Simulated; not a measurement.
# Sb2I6, r2SCAN: a self-consistent calculation at fixed positions

Program: an electronic-structure code (development build), plane waves with its own PAW datasets. The cell is a slab in vacuum. It was generated, and needn't be a real material.

## Input

Lengths are in Å, energies in eV and positions fractional. Keys for the starting density, mixing and convergence are left out.

```yaml
crystal:
  lattice:
    - [7.321418, 0.0, 0.0]
    - [-3.709701, 7.017136, 0.0]
    - [0.0, 0.0, 22.04754771]
  atoms:
    - { symbol: Sb, position: [0.464326, 0.398472, 0.55121165] }
    - { symbol: Sb, position: [0.934719, 0.391079, 0.44666078] }
    - { symbol: I, position: [0.451026, 0.043361, 0.6144696] }
    - { symbol: I, position: [0.504435, 0.157193, 0.41587692] }
    - { symbol: I, position: [0.976045, 0.056299, 0.51472442] }
    - { symbol: I, position: [0.953707, 0.777784, 0.38553041] }
    - { symbol: I, position: [0.85833, 0.58546, 0.57220867] }
    - { symbol: I, position: [0.437851, 0.636932, 0.47447411] }
kpoints:
  mp_grid: { grid: [3, 3, 1], shift: [0.5, 0.0, 0.0] }
magnetization:
  spin_polarized: false
scf:
  occupations: { method: fermi_dirac }
  lower_state_search: "off"
hamiltonian:
  pseudopotentials: { kind: paw }
  xc: r2scan
efield:
  axis: 3
  dipole_correction: true
basis:
  ecutwfc: 500
```

## Result

- Free energy: -58165.8363 eV per cell, -7270.7295 eV per atom (its zero depends on the PAW datasets)
- Energy extrapolated to zero smearing: -58165.7819 eV per cell
- Valence electrons: 132
- k-points at the start of the run: 5
- Spin: not polarised

Electrons near each atom are the smooth valence density's integral over a sphere (radii in Å: Sb 1.40, I 1.40). The spheres may overlap, only waves up to 11 Å⁻¹ are summed, and the values aren't ionic charges.

| Atom | Electrons |
|---|---|
| Sb 1 | 12.96 |
| Sb 2 | 12.70 |
| I 3 | 15.04 |
| I 4 | 15.01 |
| I 5 | 15.00 |
| I 6 | 15.00 |
| I 7 | 15.10 |
| I 8 | 15.12 |

Long-wave Fourier components of the smooth valence density, as its integral over the cell times exp(-iG·r), in electrons:

| h k l | d, Å | Re | Im |
|---|---|---|---|
| 0 0 1 | 22.047 | -116 | -2.42 |
| 0 0 2 | 11.024 | 76.0 | 3.76 |
| 0 0 3 | 7.349 | -29.0 | -3.50 |
| 0 1 0 | 7.017 | -3.48 | -3.94 |
| 0 1 1 | 6.687 | 11.4 | 5.93 |
| 0 1 -1 | 6.687 | 1.40 | 3.85 |
| 1 -1 0 | 6.510 | 0.64 | -29.0 |
| 1 0 0 | 6.473 | -5.34 | 10.6 |
| 1 -1 1 | 6.243 | -2.23 | 19.2 |
| 1 -1 -1 | 6.243 | -4.60 | 21.5 |
| 1 0 1 | 6.210 | 6.55 | -20.7 |
| 1 0 -1 | 6.210 | 1.65 | 2.16 |
| 0 1 2 | 5.920 | -18.6 | -7.02 |
| 0 1 -2 | 5.920 | -6.85 | -6.44 |

This state isn't known to be the ground state.
